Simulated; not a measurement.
# Sr4P6Cl2Co2, a composed functional: a self-consistent calculation at fixed positions

Program: an electronic-structure code (development build), plane waves with its own PAW datasets. The cell is a known structure type with other elements put in, at an estimated volume. It was generated, and needn't be a real material.

## Input

Lengths are in Å, energies in eV and positions fractional. Keys for the starting density, mixing and convergence are left out.

```yaml
crystal:
  lattice:
    - [4.154411, 0.0, 0.0]
    - [0.0, 4.154411, 0.0]
    - [0.0, 0.0, 15.936794]
  atoms:
    - { symbol: Sr, position: [0.25, 0.25, 0.34372] }
    - { symbol: Sr, position: [0.75, 0.75, 0.65628] }
    - { symbol: P, position: [0.75, 0.25, 0.2311] }
    - { symbol: P, position: [0.25, 0.75, 0.2311] }
    - { symbol: P, position: [0.25, 0.75, 0.7689] }
    - { symbol: P, position: [0.75, 0.25, 0.7689] }
    - { symbol: Cl, position: [0.75, 0.75, 0.4264] }
    - { symbol: Cl, position: [0.25, 0.25, 0.5736] }
    - { symbol: P, position: [0.75, 0.75, 0.0734] }
    - { symbol: P, position: [0.25, 0.25, 0.9266] }
    - { symbol: Sr, position: [0.25, 0.25, 0.09083] }
    - { symbol: Sr, position: [0.75, 0.75, 0.90917] }
    - { symbol: Co, position: [0.75, 0.75, 0.2103] }
    - { symbol: Co, position: [0.25, 0.25, 0.7897] }
kpoints:
  mp_grid: { grid: [4, 4, 2], shift: [0.0, 0.0, 0.0] }
magnetization:
  spin_polarized: false
scf:
  occupations: { method: fermi_dirac, width: 0.0435 }
  lower_state_search: "off"
hamiltonian:
  pseudopotentials: { kind: paw }
  xc: { exchange: { pbe: 0.39, rpbe: 0.61 }, correlation: pbe }
basis:
  ecutwfc: 420
```

## Result

- Free energy: -31169.1302 eV per cell, -2226.3664 eV per atom (its zero depends on the PAW datasets)
- Energy extrapolated to zero smearing: -31169.0749 eV per cell
- Valence electrons: 118
- k-points at the start of the run: 12
- Spin: not polarised

Electrons near each atom are the smooth valence density's integral over a sphere (radii in Å: Sr 1.40, P 1.39, Cl 1.28, Co 1.39). The spheres may overlap, only waves up to 11 Å⁻¹ are summed, and the values aren't ionic charges.

| Atom | Electrons |
|---|---|
| Sr 1 | 8.20 |
| Sr 2 | 8.20 |
| P 3 | 4.98 |
| P 4 | 4.98 |
| P 5 | 4.98 |
| P 6 | 4.98 |
| Cl 7 | 6.21 |
| Cl 8 | 6.21 |
| P 9 | 4.61 |
| P 10 | 4.61 |
| Sr 11 | 8.26 |
| Sr 12 | 8.26 |
| Co 13 | 17.85 |
| Co 14 | 17.85 |

Long-wave Fourier components of the smooth valence density, as its integral over the cell times exp(-iG·r), in electrons:

| h k l | d, Å | Re | Im |
|---|---|---|---|
| 0 0 1 | 15.937 | 12.5 | 0.00 |
| 0 0 2 | 7.968 | -31.5 | 0.00 |
| 0 0 3 | 5.312 | -14.0 | 0.00 |
| 0 1 1 | 4.020 | 17.5 | 0.00 |
| 0 1 -1 | 4.020 | -17.5 | 0.00 |
| 1 0 1 | 4.020 | 17.5 | 0.00 |
| 1 0 -1 | 4.020 | -17.5 | 0.00 |
| 0 0 4 | 3.984 | 4.62 | 0.00 |
| 0 1 2 | 3.684 | 10.1 | 0.00 |
| 0 1 -2 | 3.684 | -10.1 | 0.00 |
| 1 0 2 | 3.684 | 10.1 | 0.00 |
| 1 0 -2 | 3.684 | -10.1 | 0.00 |
| 0 1 3 | 3.272 | -19.2 | 0.00 |
| 0 1 -3 | 3.272 | 19.2 | 0.00 |

This state isn't known to be the ground state.
